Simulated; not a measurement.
# Sc2Ni3OsSi4, a composed functional: a self-consistent calculation at fixed positions

Program: an electronic-structure code (development build), plane waves with its own PAW datasets. The cell is a crystal's, with a point defect. It was generated, and needn't be a real material.

## Input

Lengths are in Å, energies in eV and positions fractional. Keys for the starting density, mixing and convergence are left out.

```yaml
crystal:
  lattice:
    - [-1.894902, 1.779765, 4.628244]
    - [3.670682, -0.011863, -0.042]
    - [-0.023727, 7.207738, -0.044016]
  atoms:
    - { symbol: Sc, position: [0.003626, 0.003227, 0.003203] }
    - { symbol: Sc, position: [0.999562, 0.003655, 0.50249] }
    - { symbol: Ni, position: [0.503515, 0.262058, 0.626657] }
    - { symbol: Os, position: [0.501552, 0.249536, 0.129943] }
    - { symbol: Ni, position: [0.507584, 0.740776, 0.867366] }
    - { symbol: Ni, position: [0.503063, 0.748421, 0.371824] }
    - { symbol: Si, position: [0.746423, 0.37403, 0.307774] }
    - { symbol: Si, position: [0.75241, 0.380074, 0.809176] }
    - { symbol: Si, position: [0.256791, 0.634522, 0.179477] }
    - { symbol: Si, position: [0.252609, 0.628197, 0.683019] }
kpoints:
  mp_grid: { grid: [4, 5, 3], shift: [0.0, 0.0, 0.5] }
magnetization:
  spin_polarized: false
scf:
  occupations: { method: fermi_dirac, width: 0.0711 }
  lower_state_search: "off"
hamiltonian:
  pseudopotentials: { kind: paw }
  xc: { exchange: slater, correlation: lda }
basis:
  ecutwfc: 420
```

## Result

- Free energy: -35057.0594 eV per cell, -3505.7059 eV per atom (its zero depends on the PAW datasets)
- Energy extrapolated to zero smearing: -35057.0171 eV per cell
- Valence electrons: 108
- k-points at the start of the run: 31
- Spin: not polarised

Electrons near each atom are the smooth valence density's integral over a sphere (radii in Å: Sc 1.40, Ni 1.38, Os 1.40, Si 1.40). The spheres may overlap, only waves up to 11 Å⁻¹ are summed, and the values aren't ionic charges.

| Atom | Electrons |
|---|---|
| Sc 1 | 9.80 |
| Sc 2 | 9.75 |
| Ni 3 | 18.64 |
| Os 4 | 16.08 |
| Ni 5 | 18.74 |
| Ni 6 | 18.79 |
| Si 7 | 4.97 |
| Si 8 | 4.74 |
| Si 9 | 5.06 |
| Si 10 | 4.45 |

Long-wave Fourier components of the smooth valence density, as its integral over the cell times exp(-iG·r), in electrons:

| h k l | d, Å | Re | Im |
|---|---|---|---|
| 0 0 1 | 6.742 | -2.37 | 2.03 |
| 1 0 1 | 4.653 | 2.38 | -2.48 |
| 1 0 0 | 4.617 | -43.3 | 1.37 |
| 1 -1 0 | 3.438 | 12.4 | 4.10 |
| 0 1 0 | 3.384 | 7.74 | 3.92 |
| 0 0 2 | 3.371 | 6.86 | 3.27 |
| 1 0 2 | 3.343 | 12.1 | -5.03 |
| 1 0 -1 | 3.304 | 3.83 | 2.95 |
| 1 -1 1 | 3.237 | 2.68 | 4.01 |
| 0 1 1 | 3.197 | 2.91 | 1.46 |
| 1 -1 -1 | 2.914 | -2.81 | 1.44 |
| 0 1 -1 | 2.876 | -2.58 | 4.38 |
| 1 -1 2 | 2.580 | -31.8 | 0.14 |
| 0 1 2 | 2.563 | -31.5 | -1.39 |

This state isn't known to be the ground state.
